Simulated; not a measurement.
# As2P6, a composed functional: a self-consistent calculation at fixed positions

Program: an electronic-structure code (development build), plane waves with its own PAW datasets. The cell is a known structure type with other elements put in, at an estimated volume. It was generated, and needn't be a real material.

## Input

Lengths are in Å, energies in eV and positions fractional. Keys for the starting density, mixing and convergence are left out.

```yaml
crystal:
  lattice:
    - [2.38415, 4.129466, 0.0]
    - [-2.38415, 4.129466, 0.0]
    - [0.0, 0.0, 8.488814]
  atoms:
    - { symbol: As, position: [0.3333, 0.3334, 0.25] }
    - { symbol: As, position: [0.6666, 0.6667, 0.75] }
    - { symbol: P, position: [0.0, 0.0, 0.25] }
    - { symbol: P, position: [0.0, 0.0, 0.75] }
    - { symbol: P, position: [0.3333, 0.3334, 0.597] }
    - { symbol: P, position: [0.6666, 0.6667, 0.097] }
    - { symbol: P, position: [0.3333, 0.3334, 0.903] }
    - { symbol: P, position: [0.6667, 0.6667, 0.403] }
kpoints:
  mp_grid: { grid: [4, 4, 2], shift: [0.0, 0.0, 0.5] }
magnetization:
  spin_polarized: false
scf:
  occupations: { method: methfessel_paxton, width: 0.0161 }
  lower_state_search: "off"
hamiltonian:
  pseudopotentials: { kind: paw }
  xc: { exchange: { rpw86: 0.47, pbe: 0.53 }, correlation: pbesol }
basis:
  ecutwfc: 420
```

## Result

- Free energy: -14332.8735 eV per cell, -1791.6092 eV per atom (its zero depends on the PAW datasets)
- Energy extrapolated to zero smearing: -14332.8734 eV per cell
- Valence electrons: 60
- k-points at the start of the run: 16
- Spin: not polarised

Electrons near each atom are the smooth valence density's integral over a sphere (radii in Å: As 1.40, P 1.39). The spheres may overlap, only waves up to 11 Å⁻¹ are summed, and the values aren't ionic charges.

| Atom | Electrons |
|---|---|
| As 1 | 13.70 |
| As 2 | 13.70 |
| P 3 | 4.05 |
| P 4 | 4.05 |
| P 5 | 4.02 |
| P 6 | 4.02 |
| P 7 | 4.02 |
| P 8 | 4.02 |

Long-wave Fourier components of the smooth valence density, as the integral over the cell of the density times exp(-iG·r), in electrons:

| h k l | d, Å | Re | Im |
|---|---|---|---|
| 0 0 2 | 4.244 | -25.6 | 0.00 |
| 0 1 0 | 4.130 | -11.7 | 0.01 |
| 1 0 0 | 4.130 | -11.7 | 0.00 |
| 1 1 0 | 4.130 | -11.7 | 0.00 |
| 0 1 1 | 3.713 | -14.5 | 0.00 |
| 0 1 -1 | 3.713 | 14.5 | 0.00 |
| 1 0 1 | 3.713 | -14.5 | -0.01 |
| 1 0 -1 | 3.713 | 14.5 | 0.00 |
| 1 1 1 | 3.713 | 14.5 | 0.00 |
| 1 1 -1 | 3.713 | -14.5 | 0.00 |
| 0 1 2 | 2.960 | 5.51 | 0.00 |
| 0 1 -2 | 2.960 | 5.51 | 0.00 |
| 1 0 2 | 2.960 | 5.51 | 0.00 |
| 1 0 -2 | 2.960 | 5.51 | 0.00 |

This state isn't known to be the ground state.
